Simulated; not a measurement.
# Cu3NbS4, PBE: a self-consistent calculation at fixed positions

Program: an electronic-structure code (development build), plane waves with its own PAW datasets. The cell is strained, with displaced atoms. It was generated, and needn't be a real material.

## Input

Lengths are in Å, energies in eV and positions fractional. Keys for the starting density, mixing and convergence are left out.

```yaml
crystal:
  lattice:
    - [5.680539, 0.098699, -0.038562]
    - [0.098699, 5.739672, 0.042897]
    - [-0.038562, 0.042897, 5.530353]
  atoms:
    - { symbol: Cu, position: [0.513895, 0.996561, 0.979399] }
    - { symbol: Cu, position: [0.99799, 0.488686, 0.997456] }
    - { symbol: Cu, position: [0.005379, 0.993747, 0.502256] }
    - { symbol: Nb, position: [0.995297, 0.001802, 0.001585] }
    - { symbol: S, position: [0.251243, 0.234862, 0.249287] }
    - { symbol: S, position: [0.22849, 0.76633, 0.762933] }
    - { symbol: S, position: [0.765541, 0.751208, 0.249275] }
    - { symbol: S, position: [0.774616, 0.251594, 0.766832] }
kpoints:
  mp_grid: { grid: [3, 3, 3], shift: [0.5, 0.5, 0.5] }
magnetization:
  spin_polarized: false
scf:
  occupations: { method: fermi_dirac }
  lower_state_search: "off"
hamiltonian:
  pseudopotentials: { kind: paw }
  xc: pbe
basis:
  ecutwfc: 420
```

## Result

- Free energy: -28040.6164 eV per cell, -3505.0770 eV per atom (its zero depends on the PAW datasets)
- Energy extrapolated to zero smearing: -28040.6162 eV per cell
- Valence electrons: 94
- k-points at the start of the run: 14
- Spin: not polarised

Electrons near each atom are the smooth valence density's integral over a sphere (radii in Å: Cu 1.40, Nb 1.40, S 1.32). The spheres may overlap, only waves up to 11 Å⁻¹ are summed, and the values aren't ionic charges.

| Atom | Electrons |
|---|---|
| Cu 1 | 18.45 |
| Cu 2 | 18.55 |
| Cu 3 | 18.62 |
| Nb 4 | 11.65 |
| S 5 | 5.32 |
| S 6 | 5.46 |
| S 7 | 5.35 |
| S 8 | 5.49 |

Long-wave Fourier components of the smooth valence density, as the integral over the cell of the density times exp(-iG·r), in electrons:

| h k l | d, Å | Re | Im |
|---|---|---|---|
| 0 1 0 | 5.737 | 28.9 | -0.30 |
| 1 0 0 | 5.678 | 29.7 | 1.42 |
| 0 0 1 | 5.529 | 28.5 | 2.58 |
| 1 1 0 | 4.107 | -7.31 | -0.48 |
| 0 1 1 | 4.013 | -7.48 | 0.30 |
| 1 0 -1 | 3.990 | -6.94 | 3.43 |
| 1 -1 0 | 3.967 | -7.23 | 0.83 |
| 0 1 -1 | 3.950 | -7.48 | -3.57 |
| 1 0 1 | 3.933 | -7.32 | 1.59 |
| 1 1 1 | 3.299 | -36.9 | 9.69 |
| 1 1 -1 | 3.296 | -37.5 | -10.2 |
| 1 -1 -1 | 3.255 | -37.5 | 17.6 |
| 1 -1 1 | 3.192 | -38.3 | -9.45 |
| 0 2 0 | 2.868 | 39.5 | 3.75 |

This state isn't known to be the ground state.
